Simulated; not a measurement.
# CuO2Ca2Br2, PBE: a self-consistent calculation at fixed positions

Program: an electronic-structure code (development build), plane waves with its own PAW datasets. The cell is a known structure type with other elements put in, then strained and with its atoms displaced. It was generated, and needn't be a real material.

## Input

Lengths are in Å, energies in eV and positions fractional. Keys for the starting density, mixing and convergence are left out.

```yaml
crystal:
  lattice:
    - [-0.000706, 4.103953, -0.076833]
    - [3.986298, -0.000706, -0.00878]
    - [2.009802, 2.20043, -7.731015]
  atoms:
    - { symbol: Cu, position: [0.028912, 0.986056, 0.995437] }
    - { symbol: O, position: [0.486682, 0.003638, 0.007473] }
    - { symbol: O, position: [0.004442, 0.532883, 0.994807] }
    - { symbol: Ca, position: [0.349966, 0.363975, 0.214195] }
    - { symbol: Ca, position: [0.600642, 0.589801, 0.790478] }
    - { symbol: Br, position: [0.215139, 0.161168, 0.646738] }
    - { symbol: Br, position: [0.814518, 0.820677, 0.369919] }
kpoints:
  mp_grid: { grid: [5, 5, 3], shift: [0.0, 0.5, 0.5] }
magnetization:
  spin_polarized: false
scf:
  occupations: { method: fermi_dirac }
  lower_state_search: "off"
hamiltonian:
  pseudopotentials: { kind: paw }
  xc: pbe
basis:
  ecutwfc: 420
```

## Result

- Free energy: -16967.6145 eV per cell, -2423.9449 eV per atom (its zero depends on the PAW datasets)
- Energy extrapolated to zero smearing: -16967.5964 eV per cell
- Valence electrons: 65
- k-points at the start of the run: 38
- Spin: not polarised

Electrons near each atom are the smooth valence density's integral over a sphere (radii in Å: Cu 1.40, O 0.95, Ca 1.40, Br 1.40). The spheres may overlap, only waves up to 11 Å⁻¹ are summed, and the values aren't ionic charges.

| Atom | Electrons |
|---|---|
| Cu 1 | 19.05 |
| O 2 | 5.61 |
| O 3 | 5.64 |
| Ca 4 | 8.40 |
| Ca 5 | 8.41 |
| Br 6 | 6.17 |
| Br 7 | 6.15 |

Long-wave Fourier components of the smooth valence density, as its integral over the cell times exp(-iG·r), in electrons:

| h k l | d, Å | Re | Im |
|---|---|---|---|
| 0 0 1 | 7.684 | 26.0 | 0.79 |
| 1 0 1 | 4.001 | 8.78 | -4.96 |
| 1 0 0 | 3.926 | 8.88 | -5.21 |
| 0 1 1 | 3.863 | 8.02 | 0.93 |
| 0 1 0 | 3.854 | 9.86 | 1.08 |
| 0 0 2 | 3.842 | 12.9 | 1.25 |
| 1 0 2 | 3.263 | 11.9 | 0.15 |
| 0 1 2 | 3.153 | 12.9 | 3.02 |
| 1 0 -1 | 3.144 | 14.5 | -2.69 |
| 0 1 -1 | 3.139 | 13.9 | 2.26 |
| 1 -1 0 | 2.859 | 20.8 | -5.69 |
| 1 1 1 | 2.858 | 20.8 | 2.42 |
| 1 1 2 | 2.705 | 6.60 | 1.84 |
| 1 -1 1 | 2.700 | 6.09 | -3.99 |

This state isn't known to be the ground state.
